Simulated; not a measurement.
# Ca2In4, HSE06: a self-consistent calculation at fixed positions

Program: an electronic-structure code (development build), plane waves with its own PAW datasets. The cell is a known structure type with other elements put in, then strained and with its atoms displaced. It was generated, and needn't be a real material.

## Input

Lengths are in Å, energies in eV and positions fractional. Keys for the starting density, mixing and convergence are left out.

```yaml
crystal:
  lattice:
    - [-2.626816, 4.283932, 4.298231]
    - [5.256967, 0.000948, 0.001093]
    - [2.628362, 4.286709, -4.300054]
  atoms:
    - { symbol: Ca, position: [0.317365, 0.061333, 0.206337] }
    - { symbol: Ca, position: [0.689491, 0.94103, 0.796839] }
    - { symbol: In, position: [0.265434, 0.328807, 0.604487] }
    - { symbol: In, position: [0.893711, 0.309421, 0.231336] }
    - { symbol: In, position: [0.732745, 0.663715, 0.418764] }
    - { symbol: In, position: [0.088626, 0.686517, 0.755802] }
kpoints:
  mp_grid: { grid: [2, 3, 2], shift: [0, 0, 0] }
magnetization:
  spin_polarized: false
scf:
  occupations: { method: fermi_dirac }
hamiltonian:
  pseudopotentials: { kind: paw }
  xc: hse06
basis:
  ecutwfc: 420
```

## Result

The hybrid ran on the mesh above. Its free energy and density were then corrected to a 3×4×3 mesh, by adding the change that a PBE run showed between the two meshes.

- Free energy: -26044.3203 eV per cell, -4340.7200 eV per atom (its zero depends on the PAW datasets)
- Valence electrons: 72
- k-points at the start of the run: 8
- Spin: not polarised

Electrons near each atom are the smooth valence density's integral over a sphere (radii in Å: Ca 1.40, In 1.40). The spheres may overlap, only waves up to 11 Å⁻¹ are summed, and the values aren't ionic charges.

| Atom | Electrons |
|---|---|
| Ca 1 | 8.25 |
| Ca 2 | 8.26 |
| In 3 | 11.42 |
| In 4 | 11.40 |
| In 5 | 11.43 |
| In 6 | 11.42 |

Long-wave Fourier components of the smooth valence density, as its integral over the cell times exp(-iG·r), in electrons:

| h k l | d, Å | Re | Im |
|---|---|---|---|
| 0 0 1 | 6.072 | -12.3 | 1.38 |
| 1 0 0 | 6.069 | 9.55 | 1.14 |
| 0 1 0 | 4.486 | -4.02 | -0.44 |
| 1 -1 -1 | 4.484 | -9.05 | -0.69 |
| 0 1 1 | 4.482 | -2.56 | -1.85 |
| 1 -1 0 | 4.480 | 1.15 | -1.03 |
| 1 0 -1 | 4.300 | -7.95 | -0.98 |
| 1 0 1 | 4.285 | 10.7 | 0.80 |
| 0 1 -1 | 3.103 | 19.9 | -0.47 |
| 1 1 0 | 3.103 | -17.1 | 0.11 |
| 1 -1 -2 | 3.103 | 17.7 | -0.44 |
| 2 -1 -1 | 3.101 | -20.0 | -0.57 |
| 0 1 2 | 3.099 | -22.8 | 2.53 |
| 1 1 1 | 3.099 | -19.1 | -1.46 |

This state isn't known to be the ground state.
